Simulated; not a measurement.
# CuHg2Ti, PBE0: a self-consistent calculation at fixed positions

Program: an electronic-structure code (development build), plane waves with its own PAW datasets. The cell is strained, with displaced atoms. It was generated, and needn't be a real material.

## Input

Lengths are in Å, energies in eV and positions fractional. Keys for the starting density, mixing and convergence are left out.

```yaml
crystal:
  lattice:
    - [-0.000109, 3.152197, 3.151747]
    - [3.152322, -6.5e-05, 3.151703]
    - [3.151878, 3.151708, 0.00038]
  atoms:
    - { symbol: Cu, position: [0.502454, 0.530662, 0.431163] }
    - { symbol: Hg, position: [0.678467, 0.731334, 0.738565] }
    - { symbol: Hg, position: [0.989247, 0.997188, 0.980299] }
    - { symbol: Ti, position: [0.240727, 0.229475, 0.301563] }
kpoints:
  mp_grid: { grid: [3, 3, 3], shift: [0, 0, 0] }
magnetization:
  spin_polarized: false
scf:
  occupations: { method: fermi_dirac }
hamiltonian:
  pseudopotentials: { kind: paw }
  xc: pbe0
basis:
  ecutwfc: 420
```

## Result

The hybrid ran on the mesh above. Its free energy and density were then corrected to a 5×5×5 mesh, by adding the change that a PBE run showed between the two meshes.

- Free energy: -36749.2449 eV per cell, -9187.3112 eV per atom (its zero depends on the PAW datasets)
- Valence electrons: 71
- k-points at the start of the run: 14
- Spin: not polarised

Electrons near each atom are the smooth valence density's integral over a sphere (radii in Å: Cu 1.40, Hg 1.40, Ti 1.40). The spheres may overlap, only waves up to 11 Å⁻¹ are summed, and the values aren't ionic charges.

| Atom | Electrons |
|---|---|
| Cu 1 | 18.81 |
| Hg 2 | 19.02 |
| Hg 3 | 19.11 |
| Ti 4 | 11.00 |

Long-wave Fourier components of the smooth valence density, as its integral over the cell times exp(-iG·r), in electrons:

| h k l | d, Å | Re | Im |
|---|---|---|---|
| 1 0 0 | 3.640 | -7.23 | 5.85 |
| 0 1 0 | 3.640 | -1.74 | 9.31 |
| 1 1 1 | 3.640 | 8.39 | -3.82 |
| 0 0 1 | 3.639 | -3.81 | 1.62 |
| 0 1 1 | 3.152 | 7.27 | 4.45 |
| 1 0 1 | 3.152 | 7.92 | 4.12 |
| 1 1 0 | 3.151 | 9.23 | -10.4 |
| 1 -1 0 | 2.229 | 35.1 | 5.21 |
| 1 2 1 | 2.229 | 33.2 | 8.58 |
| 2 1 1 | 2.229 | 30.4 | 12.6 |
| 1 1 2 | 2.229 | 30.0 | 14.0 |
| 1 0 -1 | 2.229 | 33.6 | -0.51 |
| 0 1 -1 | 2.228 | 32.9 | -5.43 |
| 0 2 1 | 1.901 | -1.49 | -1.69 |

This state isn't known to be the ground state.
